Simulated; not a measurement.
# Ni2Y, a composed functional: a self-consistent calculation at fixed positions

Program: an electronic-structure code (development build), plane waves with its own PAW datasets. The cell is a known structure type with other elements put in, then strained and with its atoms displaced. It was generated, and needn't be a real material.

## Input

Lengths are in Å, energies in eV and positions fractional. Keys for the starting density, mixing and convergence are left out.

```yaml
crystal:
  lattice:
    - [-0.048333, 3.964532, 0.107727]
    - [3.727604, -0.048333, 0.058374]
    - [1.771676, 1.832682, -4.351107]
  atoms:
    - { symbol: Ni, position: [0.734246, 0.23107, 0.519123] }
    - { symbol: Ni, position: [0.246002, 0.74384, 0.497167] }
    - { symbol: "Y", position: [0.996879, 0.009351, 0.998231] }
kpoints:
  mp_grid: { grid: [3, 3, 3], shift: [0, 0, 0] }
magnetization:
  spin_polarized: false
scf:
  occupations: { method: fermi_dirac }
hamiltonian:
  pseudopotentials: { kind: paw }
  xc: { preset: r2scan0, exx: 0.277 }
basis:
  ecutwfc: 500
```

## Result

The hybrid ran on the mesh above. Its free energy and density were then corrected to a 5×5×4 mesh, by adding the change that an r2SCAN run showed between the two meshes.

- Free energy: -15542.0410 eV per cell, -5180.6803 eV per atom (its zero depends on the PAW datasets)
- Valence electrons: 47
- k-points at the start of the run: 14
- Spin: not polarised

Electrons near each atom are the smooth valence density's integral over a sphere (radii in Å: Ni 1.38, Y 1.40). The spheres may overlap, only waves up to 11 Å⁻¹ are summed, and the values aren't ionic charges.

| Atom | Electrons |
|---|---|
| Ni 1 | 17.45 |
| Ni 2 | 17.44 |
| Y 3 | 8.71 |

Long-wave Fourier components of the smooth valence density, as its integral over the cell times exp(-iG·r), in electrons:

| h k l | d, Å | Re | Im |
|---|---|---|---|
| 0 0 1 | 4.427 | -24.2 | 1.71 |
| 1 0 0 | 3.692 | 5.26 | 0.06 |
| 1 0 1 | 3.541 | 5.13 | 0.18 |
| 0 1 0 | 3.474 | 7.14 | -0.26 |
| 0 1 1 | 3.395 | 6.65 | -0.25 |
| 1 -1 0 | 2.750 | -21.4 | 0.81 |
| 1 1 1 | 2.678 | -21.1 | -2.44 |
| 1 0 -1 | 2.433 | 6.46 | 0.32 |
| 1 1 0 | 2.356 | 27.4 | 3.20 |
| 1 -1 -1 | 2.352 | 27.6 | 1.09 |
| 0 1 -1 | 2.350 | 1.19 | -0.59 |
| 1 -1 1 | 2.320 | 27.2 | -1.28 |
| 1 0 2 | 2.305 | 5.96 | 0.05 |
| 0 1 2 | 2.278 | 1.31 | -0.07 |

This state isn't known to be the ground state.
